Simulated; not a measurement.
# SnNbPd, r2SCAN: a self-consistent calculation at fixed positions

Program: an electronic-structure code (development build), plane waves with its own PAW datasets. The cell is a known structure type with other elements put in, then strained and with its atoms displaced. It was generated, and needn't be a real material.

## Input

Lengths are in Å, energies in eV and positions fractional. Keys for the starting density, mixing and convergence are left out.

```yaml
crystal:
  lattice:
    - [-0.055248, 3.080644, 2.986975]
    - [2.984946, 0.007845, 2.923881]
    - [2.982599, 3.015204, 0.010193]
  atoms:
    - { symbol: Sn, position: [0.247153, 0.259925, 0.255801] }
    - { symbol: Nb, position: [0.011415, 0.988097, 0.995251] }
    - { symbol: Pd, position: [0.499317, 0.501005, 0.488273] }
kpoints:
  mp_grid: { grid: [5, 5, 5], shift: [0.5, 0.0, 0.5] }
magnetization:
  spin_polarized: false
scf:
  occupations: { method: fermi_dirac }
  lower_state_search: "off"
hamiltonian:
  pseudopotentials: { kind: paw }
  xc: r2scan
basis:
  ecutwfc: 500
```

## Result

- Free energy: -17586.4360 eV per cell, -5862.1453 eV per atom (its zero depends on the PAW datasets)
- Energy extrapolated to zero smearing: -17586.3700 eV per cell
- Valence electrons: 45
- k-points at the start of the run: 63
- Spin: not polarised

Electrons near each atom are the smooth valence density's integral over a sphere (radii in Å: Sn 1.40, Nb 1.40, Pd 1.40). The spheres may overlap, only waves up to 11 Å⁻¹ are summed, and the values aren't ionic charges.

| Atom | Electrons |
|---|---|
| Sn 1 | 13.05 |
| Nb 2 | 11.50 |
| Pd 3 | 17.64 |

Long-wave Fourier components of the smooth valence density, as its integral over the cell times exp(-iG·r), in electrons:

| h k l | d, Å | Re | Im |
|---|---|---|---|
| 1 0 0 | 3.536 | -4.98 | -9.94 |
| 1 1 1 | 3.451 | -4.34 | 8.42 |
| 0 1 0 | 3.438 | -5.72 | -8.41 |
| 0 0 1 | 3.436 | -5.41 | -9.81 |
| 1 0 1 | 3.043 | 10.3 | 0.79 |
| 0 1 1 | 3.011 | 10.2 | 2.33 |
| 1 1 0 | 2.949 | 10.0 | 0.36 |
| 1 -1 0 | 2.160 | 18.2 | -0.07 |
| 2 1 1 | 2.144 | 18.1 | 0.11 |
| 1 0 -1 | 2.125 | 17.8 | -0.67 |
| 1 1 2 | 2.120 | 17.7 | 0.77 |
| 0 1 -1 | 2.093 | 17.4 | -0.59 |
| 1 2 1 | 2.089 | 17.3 | 0.16 |
| 2 0 1 | 1.853 | -3.29 | 3.69 |

This state isn't known to be the ground state.
